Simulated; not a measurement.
# TeRb2Al6, a composed functional: a self-consistent calculation at fixed positions

Program: an electronic-structure code (development build), plane waves with its own PAW datasets. The cell is a known structure type with other elements put in, at an estimated volume. It was generated, and needn't be a real material.

## Input

Lengths are in Å, energies in eV and positions fractional. Keys for the starting density, mixing and convergence are left out.

```yaml
crystal:
  lattice:
    - [0.0, 4.699219, 4.699219]
    - [4.699219, 0.0, 4.699219]
    - [4.699219, 4.699219, 0.0]
  atoms:
    - { symbol: Te, position: [0.0, 0.0, 0.0] }
    - { symbol: Rb, position: [0.25, 0.25, 0.25] }
    - { symbol: Rb, position: [0.75, 0.75, 0.75] }
    - { symbol: Al, position: [0.76, 0.24, 0.24] }
    - { symbol: Al, position: [0.24, 0.76, 0.24] }
    - { symbol: Al, position: [0.24, 0.76, 0.76] }
    - { symbol: Al, position: [0.76, 0.24, 0.76] }
    - { symbol: Al, position: [0.24, 0.24, 0.76] }
    - { symbol: Al, position: [0.76, 0.76, 0.24] }
kpoints:
  mp_grid: { grid: [4, 4, 4], shift: [0.0, 0.0, 0.0] }
magnetization:
  spin_polarized: false
scf:
  occupations: { method: fermi_dirac, width: 0.0249 }
  lower_state_search: "off"
hamiltonian:
  pseudopotentials: { kind: paw }
  xc: { exchange: { pbe: 0.51, slater: 0.49 }, correlation: pbe }
basis:
  ecutwfc: 420
```

## Result

- Free energy: -16376.2670 eV per cell, -1819.5852 eV per atom (its zero depends on the PAW datasets)
- Energy extrapolated to zero smearing: -16376.2635 eV per cell
- Valence electrons: 52
- k-points at the start of the run: 8
- Spin: not polarised

Electrons near each atom are the smooth valence density's integral over a sphere (radii in Å: Te 1.40, Rb 1.40, Al 1.40). The spheres may overlap, only waves up to 11 Å⁻¹ are summed, and the values aren't ionic charges.

| Atom | Electrons |
|---|---|
| Te 1 | 15.22 |
| Rb 2 | 7.58 |
| Rb 3 | 7.58 |
| Al 4 | 2.17 |
| Al 5 | 2.17 |
| Al 6 | 2.17 |
| Al 7 | 2.17 |
| Al 8 | 2.17 |
| Al 9 | 2.17 |

Long-wave Fourier components of the smooth valence density, as its integral over the cell times exp(-iG·r), in electrons:

| h k l | d, Å | Re | Im |
|---|---|---|---|
| 0 0 1 | 5.426 | 13.9 | 0.00 |
| 0 1 0 | 5.426 | 13.9 | 0.00 |
| 1 0 0 | 5.426 | 13.9 | 0.00 |
| 1 1 1 | 5.426 | 13.9 | 0.00 |
| 0 1 1 | 4.699 | 2.94 | 0.00 |
| 1 0 1 | 4.699 | 2.94 | 0.00 |
| 1 1 0 | 4.699 | 2.94 | 0.00 |
| 0 1 -1 | 3.323 | 18.1 | 0.00 |
| 1 0 -1 | 3.323 | 18.1 | 0.00 |
| 1 1 2 | 3.323 | 18.1 | 0.00 |
| 1 2 1 | 3.323 | 18.1 | 0.00 |
| 1 -1 0 | 3.323 | 18.1 | 0.00 |
| 2 1 1 | 3.323 | 18.1 | 0.00 |
| 0 1 2 | 2.834 | 8.80 | 0.00 |

This state isn't known to be the ground state.
